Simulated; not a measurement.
# F6K2AgRb, PBE: a self-consistent calculation at fixed positions

Program: an electronic-structure code (development build), plane waves with its own PAW datasets. The cell is a crystal's, with a point defect. It was generated, and needn't be a real material.

## Input

Lengths are in Å, energies in eV and positions fractional. Keys for the starting density, mixing and convergence are left out.

```yaml
crystal:
  lattice:
    - [-0.025733, 4.648275, 4.579829]
    - [4.621555, -0.008979, 4.563074]
    - [4.626954, 4.636919, -0.014377]
  atoms:
    - { symbol: F, position: [0.734841, 0.265142, 0.222205] }
    - { symbol: F, position: [0.219645, 0.826736, 0.217637] }
    - { symbol: F, position: [0.218672, 0.765058, 0.799374] }
    - { symbol: F, position: [0.773008, 0.246133, 0.734243] }
    - { symbol: F, position: [0.205748, 0.270336, 0.728046] }
    - { symbol: F, position: [0.804941, 0.789652, 0.203304] }
    - { symbol: K, position: [0.485888, 0.498597, 0.492169] }
    - { symbol: Ag, position: [0.97518, 0.015734, 0.004105] }
    - { symbol: K, position: [0.22748, 0.258394, 0.269289] }
    - { symbol: Rb, position: [0.700931, 0.802631, 0.76271] }
kpoints:
  mp_grid: { grid: [4, 4, 4], shift: [0.0, 0.0, 0.0] }
magnetization:
  spin_polarized: false
scf:
  occupations: { method: fermi_dirac }
  lower_state_search: "off"
hamiltonian:
  pseudopotentials: { kind: paw }
  xc: pbe
basis:
  ecutwfc: 420
```

## Result

- Free energy: -18787.1818 eV per cell, -1878.7182 eV per atom (its zero depends on the PAW datasets)
- Energy extrapolated to zero smearing: -18787.0705 eV per cell
- Valence electrons: 88
- k-points at the start of the run: 36
- Spin: not polarised

Electrons near each atom are the smooth valence density's integral over a sphere (radii in Å: F 0.96, K 1.40, Ag 1.40, Rb 1.40). The spheres may overlap, only waves up to 11 Å⁻¹ are summed, and the values aren't ionic charges.

| Atom | Electrons |
|---|---|
| F 1 | 6.65 |
| F 2 | 6.65 |
| F 3 | 6.64 |
| F 4 | 6.64 |
| F 5 | 6.63 |
| F 6 | 6.72 |
| K 7 | 7.95 |
| Ag 8 | 18.27 |
| K 9 | 7.77 |
| Rb 10 | 7.43 |

Long-wave Fourier components of the smooth valence density, as its integral over the cell times exp(-iG·r), in electrons:

| h k l | d, Å | Re | Im |
|---|---|---|---|
| 1 0 0 | 5.356 | 14.7 | 1.18 |
| 0 0 1 | 5.339 | 13.5 | -0.94 |
| 0 1 0 | 5.330 | 14.7 | -3.39 |
| 1 1 1 | 5.317 | 14.5 | -0.22 |
| 1 0 1 | 4.647 | 21.8 | 2.48 |
| 0 1 1 | 4.637 | 22.9 | 3.51 |
| 1 1 0 | 4.579 | 23.2 | 1.71 |
| 1 -1 0 | 3.290 | 16.8 | 3.93 |
| 1 1 2 | 3.275 | 17.4 | 1.56 |
| 1 0 -1 | 3.269 | 18.2 | 4.56 |
| 2 1 1 | 3.262 | 18.5 | 7.45 |
| 0 1 -1 | 3.261 | 18.9 | 6.30 |
| 1 2 1 | 3.247 | 16.8 | -2.22 |
| 2 0 1 | 2.803 | 7.88 | 3.36 |

This state isn't known to be the ground state.
